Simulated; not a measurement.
# Pb3Sr, r2SCAN: a self-consistent calculation at fixed positions

Program: an electronic-structure code (development build), plane waves with its own PAW datasets. The cell is a known structure type with other elements put in, at an estimated volume. It was generated, and needn't be a real material.

## Input

Lengths are in Å, energies in eV and positions fractional. Keys for the starting density, mixing and convergence are left out.

```yaml
crystal:
  lattice:
    - [4.974282, 0.0, 0.0]
    - [0.0, 4.974282, 0.0]
    - [0.0, 0.0, 4.974282]
  atoms:
    - { symbol: Pb, position: [0.0, 0.5, 0.5] }
    - { symbol: Pb, position: [0.5, 0.0, 0.5] }
    - { symbol: Pb, position: [0.5, 0.5, 0.0] }
    - { symbol: Sr, position: [0.0, 0.0, 0.0] }
kpoints:
  mp_grid: { grid: [4, 4, 4], shift: [0.0, 0.0, 0.0] }
magnetization:
  spin_polarized: false
scf:
  occupations: { method: fermi_dirac }
  lower_state_search: "off"
hamiltonian:
  pseudopotentials: { kind: paw }
  xc: r2scan
basis:
  ecutwfc: 500
```

## Result

- Free energy: -39319.3153 eV per cell, -9829.8288 eV per atom (its zero depends on the PAW datasets)
- Energy extrapolated to zero smearing: -39319.2700 eV per cell
- Valence electrons: 52
- k-points at the start of the run: 10
- Spin: not polarised

Electrons near each atom are the smooth valence density's integral over a sphere (radii in Å: Pb 1.40, Sr 1.40). The spheres may overlap, only waves up to 11 Å⁻¹ are summed, and the values aren't ionic charges.

| Atom | Electrons |
|---|---|
| Pb 1 | 12.02 |
| Pb 2 | 12.02 |
| Pb 3 | 12.02 |
| Sr 4 | 8.05 |

Long-wave Fourier components of the smooth valence density, as its integral over the cell times exp(-iG·r), in electrons:

| h k l | d, Å | Re | Im |
|---|---|---|---|
| 0 0 1 | 4.974 | -3.75 | 0.00 |
| 0 1 0 | 4.974 | -3.75 | 0.00 |
| 1 0 0 | 4.974 | -3.75 | 0.00 |
| 0 1 1 | 3.517 | -3.31 | 0.00 |
| 0 1 -1 | 3.517 | -3.31 | 0.00 |
| 1 0 1 | 3.517 | -3.31 | 0.00 |
| 1 0 -1 | 3.517 | -3.31 | 0.00 |
| 1 1 0 | 3.517 | -3.31 | 0.00 |
| 1 -1 0 | 3.517 | -3.31 | 0.00 |
| 1 1 1 | 2.872 | 25.7 | 0.00 |
| 1 1 -1 | 2.872 | 25.7 | 0.00 |
| 1 -1 1 | 2.872 | 25.7 | 0.00 |
| 1 -1 -1 | 2.872 | 25.7 | 0.00 |
| 0 0 2 | 2.487 | 21.4 | 0.00 |

This state isn't known to be the ground state.
